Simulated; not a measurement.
# GaAs, PBE0: a self-consistent calculation at fixed positions

Program: an electronic-structure code (development build), plane waves with its own PAW datasets. The cell is strained, with displaced atoms. It was generated, and needn't be a real material.

## Input

Lengths are in Å, energies in eV and positions fractional. Keys for the starting density, mixing and convergence are left out.

```yaml
crystal:
  lattice:
    - [0.001203, 2.863998, 2.846574]
    - [2.9098, -0.014003, 2.861779]
    - [2.934232, 2.903635, -0.038434]
  atoms:
    - { symbol: Ga, position: [0.009177, 0.018263, 0.017407] }
    - { symbol: As, position: [0.268261, 0.22654, 0.222659] }
kpoints:
  mp_grid: { grid: [3, 3, 3], shift: [0, 0, 0] }
magnetization:
  spin_polarized: false
scf:
  occupations: { method: fermi_dirac }
hamiltonian:
  pseudopotentials: { kind: paw }
  xc: pbe0
basis:
  ecutwfc: 420
```

## Result

The hybrid ran on the mesh above. Its free energy and density were then corrected to a 5×5×5 mesh, by adding the change that a PBE run showed between the two meshes.

- Free energy: -8641.1725 eV per cell, -4320.5863 eV per atom (its zero depends on the PAW datasets)
- Valence electrons: 28
- k-points at the start of the run: 14
- Spin: not polarised

Electrons near each atom are the smooth valence density's integral over a sphere (radii in Å: Ga 1.40, As 1.40). The spheres may overlap, only waves up to 11 Å⁻¹ are summed, and the values aren't ionic charges.

| Atom | Electrons |
|---|---|
| Ga 1 | 12.05 |
| As 2 | 14.21 |

Long-wave Fourier components of the smooth valence density, as its integral over the cell times exp(-iG·r), in electrons:

| h k l | d, Å | Re | Im |
|---|---|---|---|
| 0 0 1 | 3.382 | 11.4 | -11.7 |
| 0 1 0 | 3.345 | 11.1 | -11.7 |
| 1 1 1 | 3.323 | 6.96 | 7.95 |
| 1 0 0 | 3.321 | 8.27 | -11.3 |
| 0 1 1 | 2.921 | -0.71 | -5.08 |
| 1 0 1 | 2.890 | -1.06 | -2.03 |
| 1 1 0 | 2.873 | -1.06 | -1.83 |
| 1 1 2 | 2.064 | 13.4 | -0.06 |
| 0 1 -1 | 2.057 | 14.4 | -0.21 |
| 1 0 -1 | 2.057 | 14.1 | -1.67 |
| 1 -1 0 | 2.046 | 14.1 | -1.46 |
| 1 2 1 | 2.040 | 13.3 | -0.26 |
| 2 1 1 | 2.019 | 13.7 | -1.69 |
| 0 1 2 | 1.768 | 2.96 | 3.32 |

This state isn't known to be the ground state.
